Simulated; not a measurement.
# Bi2Ag2K4, r2SCAN: a self-consistent calculation at fixed positions

Program: an electronic-structure code (development build), plane waves with its own PAW datasets. The cell is strained, with displaced atoms. It was generated, and needn't be a real material. It carries a charge of +1 e.

## Input

Lengths are in Å, energies in eV and positions fractional. Keys for the starting density, mixing and convergence are left out.

```yaml
crystal:
  lattice:
    - [5.059053, 3.982337, -0.020973]
    - [5.300862, -4.287052, 0.106501]
    - [-0.051268, 0.09629, -6.102356]
  atoms:
    - { symbol: Bi, position: [0.22913, 0.779026, 0.72899], spin: 0.125 }
    - { symbol: Bi, position: [0.787978, 0.20337, 0.22607], spin: 0.125 }
    - { symbol: Ag, position: [0.500875, 0.48881, 0.058591], spin: 0.125 }
    - { symbol: Ag, position: [0.489615, 0.499556, 0.47406], spin: 0.125 }
    - { symbol: K, position: [0.695523, 0.005574, 0.728391], spin: 0.125 }
    - { symbol: K, position: [0.325401, 0.031583, 0.249764], spin: 0.125 }
    - { symbol: K, position: [0.941561, 0.67478, 0.245854], spin: 0.125 }
    - { symbol: K, position: [0.017699, 0.33073, 0.781848], spin: 0.125 }
kpoints:
  mp_grid: { grid: [3, 3, 3], shift: [0.0, 0.0, 0.5] }
magnetization:
  spin_polarized: true
scf:
  occupations: { method: fermi_dirac, width: 0.0303 }
hamiltonian:
  pseudopotentials: { kind: paw }
  xc: r2scan
basis:
  ecutwfc: 500
total_charge: 1.0
```

## Result

- Free energy: -46209.1163 eV per cell, -5776.1395 eV per atom (its zero depends on the PAW datasets)
- Energy extrapolated to zero smearing: -46209.1094 eV per cell
- Valence electrons: 103
- k-points at the start of the run: 14
- Spin: collinear
- Total spin moment of the cell: about 1.0 μB

Electrons near each atom are the smooth valence density's integral over a sphere (radii in Å: Bi 1.40, Ag 1.40, K 1.40). The spheres may overlap, only waves up to 11 Å⁻¹ are summed, and the values aren't ionic charges. The spin moments are the program's own, from other spheres that don't overlap.

| Atom | Electrons | Spin moment, μB |
|---|---|---|
| Bi 1 | 12.89 | 0.14 |
| Bi 2 | 12.99 | 0.10 |
| Ag 3 | 18.09 | 0.03 |
| Ag 4 | 18.09 | 0.04 |
| K 5 | 7.84 | 0.02 |
| K 6 | 7.84 | 0.01 |
| K 7 | 7.83 | 0.01 |
| K 8 | 7.83 | 0.01 |

Long-wave Fourier components of the smooth valence density, as the integral over the cell of the density times exp(-iG·r), in electrons:

| h k l | d, Å | Re | Im |
|---|---|---|---|
| 0 1 0 | 6.644 | -20.6 | -2.61 |
| 1 0 0 | 6.277 | -21.0 | 0.98 |
| 0 0 1 | 6.100 | -0.01 | -9.15 |
| 1 1 0 | 5.173 | 40.8 | 2.37 |
| 0 1 -1 | 4.572 | 10.9 | -12.0 |
| 0 1 1 | 4.418 | -11.6 | 1.94 |
| 1 0 1 | 4.405 | 15.1 | 11.2 |
| 1 0 -1 | 4.345 | -9.43 | -4.84 |
| 1 -1 0 | 4.128 | 3.90 | 1.26 |
| 1 1 -1 | 3.975 | -1.14 | 2.99 |
| 1 1 1 | 3.916 | -1.21 | -6.25 |
| 1 -1 1 | 3.468 | -15.2 | -10.7 |
| 1 -1 -1 | 3.371 | 13.1 | 9.27 |
| 0 2 0 | 3.322 | 15.9 | -2.06 |

This state isn't known to be the ground state.
